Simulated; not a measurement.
# C2H6, PBE: a self-consistent calculation at fixed positions

Program: an electronic-structure code (development build), plane waves with its own PAW datasets. The system is an isolated atom, molecule or cluster in a periodic box.

## Input

Lengths are in Å, energies in eV and positions fractional. Keys for the starting density, mixing and convergence are left out.

```yaml
crystal:
  lattice:
    - [13.667507, 0.0, 0.0]
    - [0.0, 13.812346, 0.0]
    - [0.0, 0.0, 13.994206]
  atoms:
    - { symbol: C, position: [0.51226711, 0.487133259, 0.472322431] }
    - { symbol: C, position: [0.456350809, 0.537085203, 0.552818521] }
    - { symbol: H, position: [0.489372596, 0.49260902, 0.400574511] }
    - { symbol: H, position: [0.503256968, 0.405848651, 0.482323907] }
    - { symbol: H, position: [0.589850421, 0.507094802, 0.474433918] }
    - { symbol: H, position: [0.503545944, 0.575110997, 0.599425489] }
    - { symbol: H, position: [0.411066463, 0.48960508, 0.584470419] }
    - { symbol: H, position: [0.410149579, 0.594151349, 0.511768409] }
kpoints:
  mp_grid: { grid: [1, 1, 1], shift: [0.0, 0.0, 0.0] }
magnetization:
  spin_polarized: false
scf:
  occupations: { method: methfessel_paxton, width: 0.0798 }
  lower_state_search: "off"
hamiltonian:
  pseudopotentials: { kind: paw }
  xc: pbe
basis:
  ecutwfc: 420
```

## Result

- Free energy: -598.2736 eV per cell, -74.7842 eV per atom (its zero depends on the PAW datasets)
- Energy extrapolated to zero smearing: -598.2736 eV per cell
- Valence electrons: 14
- k-points at the start of the run: 1
- Spin: not polarised

Electrons near each atom are the smooth valence density's integral over a sphere (radii in Å: C 1.06, H 0.66). The spheres may overlap, only waves up to 11 Å⁻¹ are summed, and the values aren't ionic charges.

| Atom | Electrons |
|---|---|
| C 1 | 4.62 |
| C 2 | 4.69 |
| H 3 | 0.92 |
| H 4 | 0.83 |
| H 5 | 0.87 |
| H 6 | 0.92 |
| H 7 | 0.99 |
| H 8 | 0.80 |

Long-wave Fourier components of the smooth valence density, as its integral over the cell times exp(-iG·r), in electrons:

| h k l | d, Å | Re | Im |
|---|---|---|---|
| 0 0 1 | 13.994 | -12.9 | 0.90 |
| 0 1 0 | 13.812 | -13.1 | 0.96 |
| 1 0 0 | 13.668 | -13.1 | -1.29 |
| 0 1 1 | 9.831 | 11.4 | -1.63 |
| 0 1 -1 | 9.831 | 12.8 | -0.04 |
| 1 0 1 | 9.778 | 12.8 | 0.37 |
| 1 0 -1 | 9.778 | 11.3 | 1.92 |
| 1 1 0 | 9.715 | 12.8 | 0.33 |
| 1 -1 0 | 9.715 | 11.7 | 1.99 |
| 1 1 1 | 7.981 | -11.8 | 0.46 |
| 1 1 -1 | 7.981 | -11.7 | -1.07 |
| 1 -1 1 | 7.981 | -12.1 | -1.13 |
| 1 -1 -1 | 7.981 | -9.42 | -2.31 |
| 0 0 2 | 6.997 | 10.0 | -1.44 |

This state isn't known to be the ground state.
